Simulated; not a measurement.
# Si2Al2Sr3, a composed functional: a self-consistent calculation at fixed positions

Program: an electronic-structure code (development build), plane waves with its own PAW datasets. The cell is disordered. It was generated, and needn't be a real material.

## Input

Lengths are in Å, energies in eV and positions fractional. Keys for the starting density, mixing and convergence are left out.

```yaml
crystal:
  lattice:
    - [5.761221, 0.543251, 0.917736]
    - [0.179451, 6.431662, -1.381851]
    - [-0.544169, 0.717225, 5.011672]
  atoms:
    - { symbol: Si, position: [0.987511, 0.811863, 0.205337] }
    - { symbol: Si, position: [0.624568, 0.846304, 0.955207] }
    - { symbol: Al, position: [0.614549, 0.676148, 0.488407] }
    - { symbol: Al, position: [0.170668, 0.55319, 0.488614] }
    - { symbol: Sr, position: [0.718334, 0.125136, 0.523997] }
    - { symbol: Sr, position: [0.851996, 0.451955, 0.975329] }
    - { symbol: Sr, position: [0.2664, 0.144681, 0.162341] }
kpoints:
  mp_grid: { grid: [3, 3, 4], shift: [0.0, 0.5, 0.5] }
magnetization:
  spin_polarized: false
scf:
  occupations: { method: cold, width: 0.0133 }
  lower_state_search: "off"
hamiltonian:
  pseudopotentials: { kind: paw }
  xc: { exchange: { slater: 0.48, b88: 0.52 }, correlation: pbesol }
basis:
  ecutwfc: 420
```

## Result

- Free energy: -12751.2325 eV per cell, -1821.6046 eV per atom (its zero depends on the PAW datasets)
- Energy extrapolated to zero smearing: -12751.2325 eV per cell
- Valence electrons: 44
- k-points at the start of the run: 18
- Spin: not polarised

Electrons near each atom are the smooth valence density's integral over a sphere (radii in Å: Si 1.40, Al 1.40, Sr 1.40). The spheres may overlap, only waves up to 11 Å⁻¹ are summed, and the values aren't ionic charges.

| Atom | Electrons |
|---|---|
| Si 1 | 3.33 |
| Si 2 | 3.25 |
| Al 3 | 1.98 |
| Al 4 | 1.90 |
| Sr 5 | 8.17 |
| Sr 6 | 8.25 |
| Sr 7 | 8.18 |

Long-wave Fourier components of the smooth valence density, as its integral over the cell times exp(-iG·r), in electrons:

| h k l | d, Å | Re | Im |
|---|---|---|---|
| 0 1 0 | 6.537 | 2.93 | -6.35 |
| 1 0 0 | 5.824 | 2.65 | 7.97 |
| 0 0 1 | 5.067 | 3.61 | -6.04 |
| 1 1 0 | 4.556 | -6.46 | -2.51 |
| 1 -1 0 | 4.168 | -4.28 | -3.03 |
| 0 1 -1 | 4.164 | -3.41 | 4.60 |
| 1 0 1 | 3.960 | -3.16 | -4.01 |
| 0 1 1 | 3.862 | -6.83 | -2.92 |
| 1 0 -1 | 3.699 | 10.3 | -1.33 |
| 1 1 -1 | 3.388 | -7.09 | -13.6 |
| 1 1 1 | 3.387 | -8.75 | -7.39 |
| 1 -1 1 | 3.387 | -2.42 | -12.7 |
| 0 2 0 | 3.269 | 1.92 | -5.77 |
| 1 -1 -1 | 3.074 | 6.02 | -2.26 |

This state isn't known to be the ground state.
